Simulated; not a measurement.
# Ho2O2Se, a composed functional: a self-consistent calculation at fixed positions

Program: an electronic-structure code (development build), plane waves with its own PAW datasets. The cell is a known structure type with other elements put in, at an estimated volume. It was generated, and needn't be a real material.

## Input

Lengths are in Å, energies in eV and positions fractional. Keys for the starting density, mixing and convergence are left out.

```yaml
crystal:
  lattice:
    - [3.85586807, 0.0, 0.0]
    - [-1.92793454, 3.33928062, 0.0]
    - [0.0, 0.0, 6.67039707]
  atoms:
    - { symbol: Ho, position: [0.33333, 0.66666, 0.2783] }
    - { symbol: Ho, position: [0.66666, 0.33333, 0.7217] }
    - { symbol: O, position: [0.33333, 0.66666, 0.642] }
    - { symbol: O, position: [0.66666, 0.33333, 0.358] }
    - { symbol: Se, position: [0.0, 0.0, 0.0] }
kpoints:
  mp_grid: { grid: [5, 5, 3], shift: [0.0, 0.0, 0.0] }
magnetization:
  spin_polarized: false
scf:
  occupations: { method: methfessel_paxton, width: 0.0163 }
  lower_state_search: "off"
hamiltonian:
  pseudopotentials: { kind: paw }
  xc:
    exchange: { pbe: { weight: 1.0, kappa: 1.026, mu: 0.227 } }
    correlation: pbe
basis:
  ecutwfc: 420
```

## Result

- Free energy: -29283.9258 eV per cell, -5856.7852 eV per atom (its zero depends on the PAW datasets)
- Energy extrapolated to zero smearing: -29283.9256 eV per cell
- Valence electrons: 70
- k-points at the start of the run: 12
- Spin: not polarised

Electrons near each atom are the smooth valence density's integral over a sphere (radii in Å: Ho 1.40, O 0.95, Se 1.40). The spheres may overlap, only waves up to 11 Å⁻¹ are summed, and the values aren't ionic charges.

| Atom | Electrons |
|---|---|
| Ho 1 | 19.02 |
| Ho 2 | 19.02 |
| O 3 | 5.65 |
| O 4 | 5.65 |
| Se 5 | 15.19 |

Long-wave Fourier components of the smooth valence density, as its integral over the cell times exp(-iG·r), in electrons:

| h k l | d, Å | Re | Im |
|---|---|---|---|
| 0 0 1 | 6.670 | 0.89 | 0.00 |
| 1 0 0 | 3.339 | -7.72 | 0.00 |
| 1 -1 0 | 3.339 | -7.72 | 0.00 |
| 0 1 0 | 3.339 | -7.72 | 0.00 |
| 0 0 2 | 3.335 | -17.6 | 0.00 |
| 0 1 1 | 2.986 | 33.1 | 0.00 |
| 0 1 -1 | 2.986 | -0.76 | 0.00 |
| 1 0 1 | 2.986 | -0.76 | 0.00 |
| 1 0 -1 | 2.986 | 33.1 | 0.00 |
| 1 -1 1 | 2.986 | 33.1 | 0.00 |
| 1 -1 -1 | 2.986 | -0.76 | 0.00 |
| 0 1 2 | 2.360 | 19.9 | 0.00 |
| 0 1 -2 | 2.360 | 20.8 | 0.00 |
| 1 0 2 | 2.360 | 20.8 | 0.00 |

This state isn't known to be the ground state.
